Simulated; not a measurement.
# Tb4In2Sb4, r2SCAN: a self-consistent calculation at fixed positions

Program: an electronic-structure code (development build), plane waves with its own PAW datasets. The cell is a known structure type with other elements put in, at an estimated volume. It was generated, and needn't be a real material.

## Input

Lengths are in Å, energies in eV and positions fractional. Keys for the starting density, mixing and convergence are left out.

```yaml
crystal:
  lattice:
    - [7.76421, 0.0, 0.0]
    - [0.0, 7.76421, 0.0]
    - [0.0, 0.0, 4.454769]
  atoms:
    - { symbol: Tb, position: [0.17836, 0.67836, 0.5] }
    - { symbol: Tb, position: [0.32164, 0.17836, 0.5] }
    - { symbol: Tb, position: [0.82164, 0.32164, 0.5] }
    - { symbol: Tb, position: [0.67836, 0.82164, 0.5] }
    - { symbol: In, position: [0.0, 0.0, 0.0] }
    - { symbol: In, position: [0.5, 0.5, 0.0] }
    - { symbol: Sb, position: [0.37868, 0.87868, 0.0] }
    - { symbol: Sb, position: [0.12132, 0.37868, 0.0] }
    - { symbol: Sb, position: [0.62132, 0.12132, 0.0] }
    - { symbol: Sb, position: [0.87868, 0.62132, 0.0] }
kpoints:
  mp_grid: { grid: [3, 3, 4], shift: [0.0, 0.0, 0.0] }
magnetization:
  spin_polarized: false
scf:
  occupations: { method: fermi_dirac, width: 0.0148 }
  lower_state_search: standard
hamiltonian:
  pseudopotentials: { kind: paw }
  xc: r2scan
basis:
  ecutwfc: 500
```

## Result

- Free energy: -77032.8271 eV per cell, -7703.2827 eV per atom (its zero depends on the PAW datasets)
- Energy extrapolated to zero smearing: -77032.8162 eV per cell
- Valence electrons: 162
- k-points at the start of the run: 19 (the crystal's symmetry wasn't imposed)
- Spin: not polarised

Electrons near each atom are the smooth valence density's integral over a sphere (radii in Å: Tb 1.40, In 1.40, Sb 1.40). The spheres may overlap, only waves up to 11 Å⁻¹ are summed, and the values aren't ionic charges.

| Atom | Electrons |
|---|---|
| Tb 1 | 16.80 |
| Tb 2 | 16.80 |
| Tb 3 | 16.80 |
| Tb 4 | 16.80 |
| In 5 | 11.46 |
| In 6 | 11.46 |
| Sb 7 | 13.33 |
| Sb 8 | 13.33 |
| Sb 9 | 13.33 |
| Sb 10 | 13.33 |

Long-wave Fourier components of the smooth valence density, as its integral over the cell times exp(-iG·r), in electrons:

| h k l | d, Å | Re | Im |
|---|---|---|---|
| 1 1 0 | 5.490 | -16.6 | 0.00 |
| 1 -1 0 | 5.490 | -16.6 | 0.00 |
| 0 0 1 | 4.455 | 7.18 | 0.00 |
| 0 2 0 | 3.882 | -13.7 | 0.00 |
| 2 0 0 | 3.882 | -13.7 | 0.00 |
| 1 2 0 | 3.472 | -8.63 | 0.00 |
| 1 -2 0 | 3.472 | 8.63 | 0.00 |
| 2 1 0 | 3.472 | 8.63 | 0.00 |
| 2 -1 0 | 3.472 | -8.63 | 0.00 |
| 1 1 1 | 3.459 | 5.85 | 0.00 |
| 1 1 -1 | 3.459 | 5.85 | 0.00 |
| 1 -1 1 | 3.459 | 5.85 | 0.00 |
| 1 -1 -1 | 3.459 | 5.85 | 0.00 |
| 0 2 1 | 2.927 | 44.5 | 0.00 |

This state isn't known to be the ground state.
